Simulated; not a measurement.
# S4Fe2, B3LYP5: a self-consistent calculation at fixed positions

Program: an electronic-structure code (development build), plane waves with its own PAW datasets. The cell is a known structure type with other elements put in, at an estimated volume. It was generated, and needn't be a real material.

## Input

Lengths are in Å, energies in eV and positions fractional. Keys for the starting density, mixing and convergence are left out.

```yaml
crystal:
  lattice:
    - [3.650236, 0.0, 0.0]
    - [0.0, 3.650236, 0.0]
    - [0.0, 0.0, 7.447374]
  atoms:
    - { symbol: S, position: [0.0, 0.0, 0.0] }
    - { symbol: S, position: [0.5, 0.5, 0.0] }
    - { symbol: S, position: [0.5, 0.0, 0.63] }
    - { symbol: S, position: [0.0, 0.5, 0.37] }
    - { symbol: Fe, position: [0.5, 0.0, 0.27] }
    - { symbol: Fe, position: [0.0, 0.5, 0.73] }
kpoints:
  mp_grid: { grid: [3, 3, 2], shift: [0, 0, 0] }
magnetization:
  spin_polarized: false
scf:
  occupations: { method: fermi_dirac, width: 0.0194 }
hamiltonian:
  pseudopotentials: { kind: paw }
  xc: b3lyp5
basis:
  ecutwfc: 420
```

## Result

The hybrid ran on the mesh above. Its free energy and density were then corrected to a 5×5×3 mesh, by adding the change that a BLYP run showed between the two meshes.

- Free energy: -12580.8923 eV per cell, -2096.8154 eV per atom (its zero depends on the PAW datasets)
- Valence electrons: 56
- k-points at the start of the run: 6
- Spin: not polarised

Electrons near each atom are the smooth valence density's integral over a sphere (radii in Å: S 1.32, Fe 1.40). The spheres may overlap, only waves up to 11 Å⁻¹ are summed, and the values aren't ionic charges.

| Atom | Electrons |
|---|---|
| S 1 | 5.19 |
| S 2 | 5.19 |
| S 3 | 5.18 |
| S 4 | 5.18 |
| Fe 5 | 15.12 |
| Fe 6 | 15.12 |

Long-wave Fourier components of the smooth valence density, as its integral over the cell times exp(-iG·r), in electrons:

| h k l | d, Å | Re | Im |
|---|---|---|---|
| 0 0 1 | 7.447 | -0.60 | 0.00 |
| 0 0 2 | 3.724 | -18.0 | 0.00 |
| 0 1 1 | 3.278 | 0.00 | -19.2 |
| 0 1 -1 | 3.278 | 0.00 | 19.2 |
| 1 0 1 | 3.278 | 0.00 | 19.2 |
| 1 0 -1 | 3.278 | 0.00 | -19.2 |
| 0 1 2 | 2.607 | 0.00 | 1.31 |
| 0 1 -2 | 2.607 | 0.00 | -1.31 |
| 1 0 2 | 2.607 | 0.00 | -1.31 |
| 1 0 -2 | 2.607 | 0.00 | 1.31 |
| 1 1 0 | 2.581 | -20.7 | 0.00 |
| 1 -1 0 | 2.581 | -20.7 | 0.00 |
| 0 0 3 | 2.482 | 13.5 | 0.00 |
| 1 1 1 | 2.439 | 8.08 | 0.00 |

This state isn't known to be the ground state.
